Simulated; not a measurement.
# BaTiO3, RPBE: a self-consistent calculation at fixed positions

Program: an electronic-structure code (development build), plane waves with its own PAW datasets. The cell matches entry 1507757 of the Crystallography Open Database, at 0.974 times its volume per atom.

## Input

Lengths are in Å, energies in eV and positions fractional. Keys for the starting density, mixing and convergence are left out.

```yaml
crystal:
  lattice:
    - [3.97162883, 0.0, 0.0]
    - [0.0, 3.97162883, 0.0]
    - [0.0, 0.0, 3.97162883]
  atoms:
    - { symbol: Ba, position: [0.5, 0.5, 0.5] }
    - { symbol: Ti, position: [0.0, 0.0, 0.0] }
    - { symbol: O, position: [0.5, 0.0, 0.0] }
    - { symbol: O, position: [0.0, 0.5, 0.0] }
    - { symbol: O, position: [0.0, 0.0, 0.5] }
kpoints:
  mp_grid: { grid: [5, 5, 5], shift: [0.5, 0.5, 0.5] }
magnetization:
  spin_polarized: false
scf:
  occupations: { method: fermi_dirac }
  lower_state_search: "off"
hamiltonian:
  pseudopotentials: { kind: paw }
  xc: rpbe
basis:
  ecutwfc: 420
```

## Result

- Free energy: -10178.3920 eV per cell, -2035.6784 eV per atom (its zero depends on the PAW datasets)
- Energy extrapolated to zero smearing: -10178.3920 eV per cell
- Valence electrons: 40
- k-points at the start of the run: 10
- Spin: not polarised

Electrons near each atom are the smooth valence density's integral over a sphere (radii in Å: Ba 1.40, Ti 1.40, O 0.95). The spheres may overlap, only waves up to 11 Å⁻¹ are summed, and the values aren't ionic charges.

| Atom | Electrons |
|---|---|
| Ba 1 | 7.47 |
| Ti 2 | 11.80 |
| O 3 | 5.73 |
| O 4 | 5.73 |
| O 5 | 5.73 |

Long-wave Fourier components of the smooth valence density, as its integral over the cell times exp(-iG·r), in electrons:

| h k l | d, Å | Re | Im |
|---|---|---|---|
| 0 0 1 | 3.972 | 8.52 | 0.00 |
| 0 1 0 | 3.972 | 8.52 | 0.00 |
| 1 0 0 | 3.972 | 8.52 | 0.00 |
| 0 1 1 | 2.808 | 5.48 | 0.00 |
| 0 1 -1 | 2.808 | 5.48 | 0.00 |
| 1 0 1 | 2.808 | 5.48 | 0.00 |
| 1 0 -1 | 2.808 | 5.48 | 0.00 |
| 1 1 0 | 2.808 | 5.48 | 0.00 |
| 1 -1 0 | 2.808 | 5.48 | 0.00 |
| 1 1 1 | 2.293 | -6.98 | 0.00 |
| 1 1 -1 | 2.293 | -6.98 | 0.00 |
| 1 -1 1 | 2.293 | -6.98 | 0.00 |
| 1 -1 -1 | 2.293 | -6.98 | 0.00 |
| 0 0 2 | 1.986 | 14.7 | 0.00 |

This state isn't known to be the ground state.
